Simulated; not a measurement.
# Na2O4H2, a composed functional: a self-consistent calculation at fixed positions

Program: an electronic-structure code (development build), plane waves with its own PAW datasets. The cell is a crystal's, with a point defect. It was generated, and needn't be a real material.

## Input

Lengths are in Å, energies in eV and positions fractional. Keys for the starting density, mixing and convergence are left out.

```yaml
crystal:
  lattice:
    - [3.467869, 0.098002, -0.007774]
    - [1.590878, -5.028002, -0.006841]
    - [0.011345, -0.002953, -5.08335]
  atoms:
    - { symbol: Na, position: [0.336761, 0.369134, 0.756307] }
    - { symbol: O, position: [0.707591, 0.611949, 0.293273] }
    - { symbol: H, position: [0.99635, 0.054508, 0.736624] }
    - { symbol: H, position: [0.02172, 0.954491, 0.240272] }
    - { symbol: O, position: [0.175614, 0.787417, 0.960119] }
    - { symbol: Na, position: [0.886681, 0.228089, 0.480684] }
    - { symbol: O, position: [0.906459, 0.249718, 0.996233] }
    - { symbol: O, position: [0.131907, 0.775879, 0.510405] }
kpoints:
  mp_grid: { grid: [5, 4, 4], shift: [0.0, 0.0, 0.5] }
magnetization:
  spin_polarized: false
scf:
  occupations: { method: fermi_dirac }
  lower_state_search: "off"
hamiltonian:
  pseudopotentials: { kind: paw }
  xc:
    exchange: { pbe: { weight: 1.0, kappa: 0.876, mu: 0.1484 } }
    correlation: { pbe: { weight: 1.0, beta: 0.0835 } }
basis:
  ecutwfc: 420
```

## Result

- Free energy: -5212.9817 eV per cell, -651.6227 eV per atom (its zero depends on the PAW datasets)
- Energy extrapolated to zero smearing: -5212.8943 eV per cell
- Valence electrons: 44
- k-points at the start of the run: 40
- Spin: not polarised

Electrons near each atom are the smooth valence density's integral over a sphere (radii in Å: Na 1.40, O 0.95, H 0.66). The spheres may overlap, only waves up to 11 Å⁻¹ are summed, and the values aren't ionic charges.

| Atom | Electrons |
|---|---|
| Na 1 | 8.54 |
| O 2 | 5.19 |
| H 3 | 0.51 |
| H 4 | 0.42 |
| O 5 | 5.22 |
| Na 6 | 8.73 |
| O 7 | 5.38 |
| O 8 | 5.27 |

Long-wave Fourier components of the smooth valence density, as the integral over the cell of the density times exp(-iG·r), in electrons:

| h k l | d, Å | Re | Im |
|---|---|---|---|
| 0 0 1 | 5.083 | -3.33 | 3.49 |
| 0 1 0 | 5.071 | -4.77 | -4.71 |
| 0 1 1 | 3.592 | 6.51 | -0.33 |
| 0 1 -1 | 3.588 | -6.18 | 1.81 |
| 1 0 0 | 3.336 | 10.7 | -1.83 |
| 1 1 0 | 3.223 | 13.2 | -2.53 |
| 1 0 1 | 2.794 | 8.50 | -5.81 |
| 1 0 -1 | 2.784 | -13.1 | -1.59 |
| 1 1 1 | 2.728 | -12.1 | 1.39 |
| 1 1 -1 | 2.716 | 8.34 | 0.21 |
| 0 0 2 | 2.542 | 6.70 | 5.34 |
| 0 2 0 | 2.535 | -15.9 | 3.71 |
| 1 -1 0 | 2.490 | -0.70 | 2.17 |
| 1 2 0 | 2.354 | 1.47 | -1.72 |

This state isn't known to be the ground state.
